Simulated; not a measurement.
# Ge4Ir4Ho4, r2SCAN: a self-consistent calculation at fixed positions

Program: an electronic-structure code (development build), plane waves with its own PAW datasets. The cell is a known structure type with other elements put in, at an estimated volume. It was generated, and needn't be a real material.

## Input

Lengths are in Å, energies in eV and positions fractional. Keys for the starting density, mixing and convergence are left out.

```yaml
crystal:
  lattice:
    - [6.917936, 0.0, 0.0]
    - [0.0, 4.278908, 0.0]
    - [0.0, 0.0, 7.408022]
  atoms:
    - { symbol: Ge, position: [0.31949, 0.25, 0.41591] }
    - { symbol: Ge, position: [0.18051, 0.75, 0.91591] }
    - { symbol: Ge, position: [0.81949, 0.25, 0.08409] }
    - { symbol: Ge, position: [0.68051, 0.75, 0.58409] }
    - { symbol: Ir, position: [0.70834, 0.25, 0.41068] }
    - { symbol: Ir, position: [0.79166, 0.75, 0.91068] }
    - { symbol: Ir, position: [0.20834, 0.25, 0.08932] }
    - { symbol: Ir, position: [0.29166, 0.75, 0.58932] }
    - { symbol: Ho, position: [0.98895, 0.25, 0.69917] }
    - { symbol: Ho, position: [0.51105, 0.75, 0.19917] }
    - { symbol: Ho, position: [0.48895, 0.25, 0.80083] }
    - { symbol: Ho, position: [0.01105, 0.75, 0.30083] }
kpoints:
  mp_grid: { grid: [3, 4, 3], shift: [0.5, 0.5, 0.5] }
magnetization:
  spin_polarized: false
scf:
  occupations: { method: fermi_dirac }
  lower_state_search: standard
hamiltonian:
  pseudopotentials: { kind: paw }
  xc: r2scan
basis:
  ecutwfc: 500
```

## Result

- Free energy: -110329.1620 eV per cell, -9194.0968 eV per atom (its zero depends on the PAW datasets)
- Energy extrapolated to zero smearing: -110328.4321 eV per cell
- Valence electrons: 208
- k-points at the start of the run: 8
- Spin: not polarised

Electrons near each atom are the smooth valence density's integral over a sphere (radii in Å: Ge 1.40, Ir 1.40, Ho 1.40). The spheres may overlap, only waves up to 11 Å⁻¹ are summed, and the values aren't ionic charges.

| Atom | Electrons |
|---|---|
| Ge 1 | 13.34 |
| Ge 2 | 13.34 |
| Ge 3 | 13.34 |
| Ge 4 | 13.34 |
| Ir 5 | 16.24 |
| Ir 6 | 16.24 |
| Ir 7 | 16.24 |
| Ir 8 | 16.24 |
| Ho 9 | 19.04 |
| Ho 10 | 19.04 |
| Ho 11 | 19.04 |
| Ho 12 | 19.04 |

Long-wave Fourier components of the smooth valence density, as its integral over the cell times exp(-iG·r), in electrons:

| h k l | d, Å | Re | Im |
|---|---|---|---|
| 1 0 1 | 5.056 | 7.94 | 0.00 |
| 1 0 -1 | 5.056 | 7.94 | 0.00 |
| 0 1 1 | 3.705 | 11.3 | 0.00 |
| 0 1 -1 | 3.705 | -11.3 | 0.00 |
| 0 0 2 | 3.704 | -7.60 | 0.00 |
| 2 0 0 | 3.459 | -7.76 | 0.00 |
| 1 1 1 | 3.266 | -4.97 | 0.00 |
| 1 1 -1 | 3.266 | -4.97 | 0.00 |
| 1 -1 1 | 3.266 | 4.97 | 0.00 |
| 1 -1 -1 | 3.266 | 4.97 | 0.00 |
| 1 0 2 | 3.265 | -3.38 | 0.00 |
| 1 0 -2 | 3.265 | 3.38 | 0.00 |
| 2 0 1 | 3.134 | -3.10 | 0.00 |
| 2 0 -1 | 3.134 | 3.10 | 0.00 |

This state isn't known to be the ground state.
